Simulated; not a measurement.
# TmCu5, a composed functional: a self-consistent calculation at fixed positions

Program: an electronic-structure code (development build), plane waves with its own PAW datasets. The cell is strained, with displaced atoms. It was generated, and needn't be a real material.

## Input

Lengths are in Å, energies in eV and positions fractional. Keys for the starting density, mixing and convergence are left out.

```yaml
crystal:
  lattice:
    - [-0.005264, 3.435793, 3.517632]
    - [3.47407, 0.007626, 3.504742]
    - [3.392466, 3.341298, 0.08923]
  atoms:
    - { symbol: Tm, position: [0.994416, 0.005525, 0.006503] }
    - { symbol: Cu, position: [0.611646, 0.645825, 0.629272] }
    - { symbol: Cu, position: [0.133564, 0.623055, 0.625043] }
    - { symbol: Cu, position: [0.631759, 0.63752, 0.118641] }
    - { symbol: Cu, position: [0.592806, 0.134633, 0.641782] }
    - { symbol: Cu, position: [0.270575, 0.232505, 0.243478] }
kpoints:
  mp_grid: { grid: [5, 5, 5], shift: [0.5, 0.5, 0.0] }
magnetization:
  spin_polarized: false
scf:
  occupations: { method: cold, width: 0.0239 }
  lower_state_search: standard
hamiltonian:
  pseudopotentials: { kind: paw }
  xc: { exchange: r2scan, correlation: pbesol }
basis:
  ecutwfc: 500
```

## Result

- Free energy: -46113.3316 eV per cell, -7685.5553 eV per atom (its zero depends on the PAW datasets)
- Energy extrapolated to zero smearing: -46113.3332 eV per cell
- Valence electrons: 118
- k-points at the start of the run: 63
- Spin: not polarised

Electrons near each atom are the smooth valence density's integral over a sphere (radii in Å: Tm 1.40, Cu 1.40). The spheres may overlap, only waves up to 11 Å⁻¹ are summed, and the values aren't ionic charges.

| Atom | Electrons |
|---|---|
| Tm 1 | 20.99 |
| Cu 2 | 18.95 |
| Cu 3 | 18.93 |
| Cu 4 | 18.97 |
| Cu 5 | 18.97 |
| Cu 6 | 18.48 |

Long-wave Fourier components of the smooth valence density, as its integral over the cell times exp(-iG·r), in electrons:

| h k l | d, Å | Re | Im |
|---|---|---|---|
| 1 0 0 | 4.003 | -10.1 | 3.82 |
| 1 1 1 | 3.992 | -5.29 | -7.29 |
| 0 1 0 | 3.981 | -1.36 | 7.63 |
| 0 0 1 | 3.857 | -2.17 | 7.83 |
| 1 1 0 | 3.465 | -2.64 | 0.27 |
| 0 1 1 | 3.434 | 2.52 | -3.64 |
| 1 0 1 | 3.383 | 4.74 | 1.34 |
| 1 2 1 | 2.467 | 27.0 | 1.20 |
| 2 1 1 | 2.458 | 26.5 | 1.12 |
| 1 -1 0 | 2.442 | 26.6 | -1.42 |
| 1 0 -1 | 2.412 | 25.8 | 5.97 |
| 0 1 -1 | 2.385 | 26.4 | 0.74 |
| 1 1 2 | 2.379 | 26.4 | 0.10 |
| 2 2 1 | 2.109 | 30.4 | -27.6 |

This state isn't known to be the ground state.
